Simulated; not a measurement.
# Mg2B7Os6, r2SCAN: a self-consistent calculation at fixed positions

Program: an electronic-structure code (development build), plane waves with its own PAW datasets. The cell is a crystal's, with a point defect. It was generated, and needn't be a real material.

## Input

Lengths are in Å, energies in eV and positions fractional. Keys for the starting density, mixing and convergence are left out.

```yaml
crystal:
  lattice:
    - [2.927461, -0.034062, 0.05283]
    - [1.53307, -6.040849, 0.15704]
    - [-0.176981, 0.214966, -9.959241]
  atoms:
    - { symbol: Mg, position: [0.586575, 0.005647, 0.985838] }
    - { symbol: Mg, position: [0.468059, 0.978552, 0.518383] }
    - { symbol: B, position: [0.096382, 0.711134, 0.871668] }
    - { symbol: B, position: [0.874188, 0.299847, 0.389094] }
    - { symbol: B, position: [0.180571, 0.638142, 0.613302] }
    - { symbol: B, position: [0.378132, 0.253635, 0.752802] }
    - { symbol: B, position: [0.558831, 0.727766, 0.258137] }
    - { symbol: Os, position: [0.966923, 0.950519, 0.748442] }
    - { symbol: Os, position: [0.00288, 0.040656, 0.265468] }
    - { symbol: B, position: [0.645347, 0.712085, 0.751473] }
    - { symbol: B, position: [0.443587, 0.294351, 0.240512] }
    - { symbol: Os, position: [0.173103, 0.608333, 0.43459] }
    - { symbol: Os, position: [0.764237, 0.408715, 0.906678] }
    - { symbol: Os, position: [0.760487, 0.43275, 0.638506] }
    - { symbol: Os, position: [0.312354, 0.592011, 0.102484] }
kpoints:
  mp_grid: { grid: [6, 3, 2], shift: [0.5, 0.0, 0.0] }
magnetization:
  spin_polarized: false
scf:
  occupations: { method: fermi_dirac, width: 0.0648 }
  lower_state_search: "off"
hamiltonian:
  pseudopotentials: { kind: paw }
  xc: r2scan
basis:
  ecutwfc: 500
```

## Result

- Free energy: -73328.5392 eV per cell, -4888.5693 eV per atom (its zero depends on the PAW datasets)
- Energy extrapolated to zero smearing: -73328.5020 eV per cell
- Valence electrons: 137
- k-points at the start of the run: 18
- Spin: not polarised

Electrons near each atom are the smooth valence density's integral over a sphere (radii in Å: Mg 1.40, B 1.15, Os 1.40). The spheres may overlap, only waves up to 11 Å⁻¹ are summed, and the values aren't ionic charges.

| Atom | Electrons |
|---|---|
| Mg 1 | 9.09 |
| Mg 2 | 9.20 |
| B 3 | 3.32 |
| B 4 | 3.02 |
| B 5 | 4.37 |
| B 6 | 3.15 |
| B 7 | 3.07 |
| Os 8 | 15.67 |
| Os 9 | 15.33 |
| B 10 | 3.82 |
| B 11 | 2.96 |
| Os 12 | 15.37 |
| Os 13 | 15.10 |
| Os 14 | 15.83 |
| Os 15 | 15.10 |

Long-wave Fourier components of the smooth valence density, as its integral over the cell times exp(-iG·r), in electrons:

| h k l | d, Å | Re | Im |
|---|---|---|---|
| 0 0 1 | 9.948 | -2.74 | 8.85 |
| 0 1 0 | 6.019 | -6.73 | 6.66 |
| 0 1 -1 | 5.250 | -5.01 | -0.38 |
| 0 1 1 | 5.055 | 3.12 | -7.38 |
| 0 0 2 | 4.974 | -1.96 | 0.27 |
| 0 1 -2 | 3.917 | -19.6 | -0.99 |
| 0 1 2 | 3.756 | -11.5 | 10.7 |
| 0 0 3 | 3.316 | 3.40 | 1.11 |
| 0 2 0 | 3.009 | 37.1 | -1.41 |
| 0 1 -3 | 2.958 | -16.4 | -13.5 |
| 0 2 -1 | 2.915 | 24.8 | -2.08 |
| 1 1 0 | 2.857 | 19.0 | 2.31 |
| 0 1 3 | 2.853 | 19.5 | -2.70 |
| 0 2 1 | 2.847 | -24.5 | 6.10 |

This state isn't known to be the ground state.
